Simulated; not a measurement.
# NaCrS2, HSE06: a self-consistent calculation at fixed positions

Program: an electronic-structure code (development build), plane waves with its own PAW datasets. The cell is strained, with displaced atoms. It was generated, and needn't be a real material.

## Input

Lengths are in Å, energies in eV and positions fractional. Keys for the starting density, mixing and convergence are left out.

```yaml
crystal:
  lattice:
    - [3.632273, -0.002073, -0.000516]
    - [-1.817932, 3.145981, 0.0027]
    - [-1.817672, 1.05447, 6.592957]
  atoms:
    - { symbol: Na, position: [0.504544, 0.504311, 0.507117], spin: 0.0 }
    - { symbol: Cr, position: [0.994044, 0.008923, 0.994436], spin: 3.0 }
    - { symbol: S, position: [0.2669, 0.727669, 0.79456], spin: 0.0 }
    - { symbol: S, position: [0.734062, 0.267292, 0.196627], spin: 0.0 }
kpoints:
  mp_grid: { grid: [2, 2, 1], shift: [0, 0, 0] }
magnetization:
  spin_polarized: true
scf:
  occupations: { method: fermi_dirac }
hamiltonian:
  pseudopotentials: { kind: paw }
  xc: hse06
basis:
  ecutwfc: 420
```

## Result

The hybrid ran on the mesh above. Its free energy and density were then corrected to a 6×6×3 mesh, by adding the change that a PBE run showed between the two meshes.

- Free energy: -6673.0819 eV per cell, -1668.2705 eV per atom (its zero depends on the PAW datasets)
- Valence electrons: 35
- k-points at the start of the run: 4
- Spin: collinear
- Total spin moment of the cell: about 3.0 μB

Electrons near each atom are the smooth valence density's integral over a sphere (radii in Å: Na 1.40, Cr 1.40, S 1.32). The spheres may overlap, only waves up to 11 Å⁻¹ are summed, and the values aren't ionic charges. The spin moments are the program's own, from other spheres that don't overlap.

| Atom | Electrons | Spin moment, μB |
|---|---|---|
| Na 1 | 8.28 | 0.00 |
| Cr 2 | 13.13 | 2.98 |
| S 3 | 5.42 | -0.14 |
| S 4 | 5.39 | -0.15 |

Long-wave Fourier components of the smooth valence density, as the integral over the cell of the density times exp(-iG·r), in electrons:

| h k l | d, Å | Re | Im |
|---|---|---|---|
| 0 0 1 | 6.592 | 7.50 | 0.89 |
| 0 0 2 | 3.296 | 11.6 | -0.22 |
| 1 -1 -1 | 3.108 | 2.30 | 0.29 |
| 1 0 0 | 3.105 | 2.17 | 0.54 |
| 0 1 0 | 3.105 | 2.04 | -0.35 |
| 0 1 1 | 2.998 | 10.7 | -0.92 |
| 1 -1 0 | 2.998 | 10.7 | 0.97 |
| 1 0 -1 | 2.996 | 10.7 | 0.30 |
| 1 -1 -2 | 2.656 | 18.7 | 0.48 |
| 1 0 1 | 2.654 | 18.6 | 0.25 |
| 0 1 -1 | 2.652 | 18.5 | -0.71 |
| 0 1 2 | 2.463 | 0.40 | 0.69 |
| 1 -1 1 | 2.461 | 0.16 | 1.31 |
| 1 0 -2 | 2.461 | 0.30 | -0.52 |

This state isn't known to be the ground state. The atoms' spin moments are those before the correction to the finer mesh. A hybrid can settle in a wrong state on a partly filled d or f shell, so these values are doubtful.
